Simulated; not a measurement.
# Ge4Ce2Ag3, PBE: a self-consistent calculation at fixed positions

Program: an electronic-structure code (development build), plane waves with its own PAW datasets. The cell is a crystal's, with a point defect. It was generated, and needn't be a real material.

## Input

Lengths are in Å, energies in eV and positions fractional. Keys for the starting density, mixing and convergence are left out.

```yaml
crystal:
  lattice:
    - [-0.003663, 8.696172, 0.000621]
    - [4.340275, -0.001832, 0.002941]
    - [2.165467, 2.172731, -5.54261]
  atoms:
    - { symbol: Ge, position: [0.19472, 0.385207, 0.231369] }
    - { symbol: Ge, position: [0.690502, 0.364483, 0.249708] }
    - { symbol: Ge, position: [0.312237, 0.64096, 0.759827] }
    - { symbol: Ge, position: [0.808747, 0.617818, 0.771008] }
    - { symbol: Ce, position: [0.996743, 0.001134, 0.009033] }
    - { symbol: Ce, position: [0.503449, 0.989666, 0.001477] }
    - { symbol: Ag, position: [0.36925, 0.245799, 0.505195] }
    - { symbol: Ag, position: [0.869656, 0.258847, 0.49141] }
    - { symbol: Ag, position: [0.121881, 0.762389, 0.485409] }
kpoints:
  mp_grid: { grid: [3, 5, 3], shift: [0.0, 0.5, 0.5] }
magnetization:
  spin_polarized: false
scf:
  occupations: { method: fermi_dirac }
  lower_state_search: "off"
hamiltonian:
  pseudopotentials: { kind: paw }
  xc: pbe
basis:
  ecutwfc: 420
```

## Result

- Free energy: -53105.7687 eV per cell, -5900.6410 eV per atom (its zero depends on the PAW datasets)
- Energy extrapolated to zero smearing: -53105.5036 eV per cell
- Valence electrons: 137
- k-points at the start of the run: 23
- Spin: not polarised

Electrons near each atom are the smooth valence density's integral over a sphere (radii in Å: Ge 1.40, Ce 1.40, Ag 1.40). The spheres may overlap, only waves up to 11 Å⁻¹ are summed, and the values aren't ionic charges.

| Atom | Electrons |
|---|---|
| Ge 1 | 13.07 |
| Ge 2 | 12.89 |
| Ge 3 | 12.95 |
| Ge 4 | 12.93 |
| Ce 5 | 9.19 |
| Ce 6 | 9.18 |
| Ag 7 | 18.19 |
| Ag 8 | 18.19 |
| Ag 9 | 18.21 |

Long-wave Fourier components of the smooth valence density, as its integral over the cell times exp(-iG·r), in electrons:

| h k l | d, Å | Re | Im |
|---|---|---|---|
| 1 0 0 | 8.096 | 12.3 | -11.9 |
| 1 0 1 | 5.632 | -11.3 | 8.95 |
| 0 0 1 | 5.544 | -28.6 | -2.50 |
| 2 0 0 | 4.048 | -21.0 | 15.5 |
| 2 0 1 | 4.048 | -18.7 | -14.2 |
| 0 1 0 | 4.043 | -16.9 | -14.1 |
| 0 1 1 | 4.040 | -20.6 | 16.0 |
| 1 0 -1 | 3.951 | -9.87 | 12.2 |
| 1 -1 0 | 3.827 | -12.2 | -11.5 |
| 1 1 1 | 3.823 | -8.49 | -11.0 |
| 1 1 0 | 3.439 | 10.8 | 7.98 |
| 1 -1 -1 | 3.437 | 9.35 | 11.2 |
| 2 -1 0 | 3.073 | 9.89 | -4.19 |
| 2 1 1 | 3.071 | 9.75 | -4.44 |

This state isn't known to be the ground state.
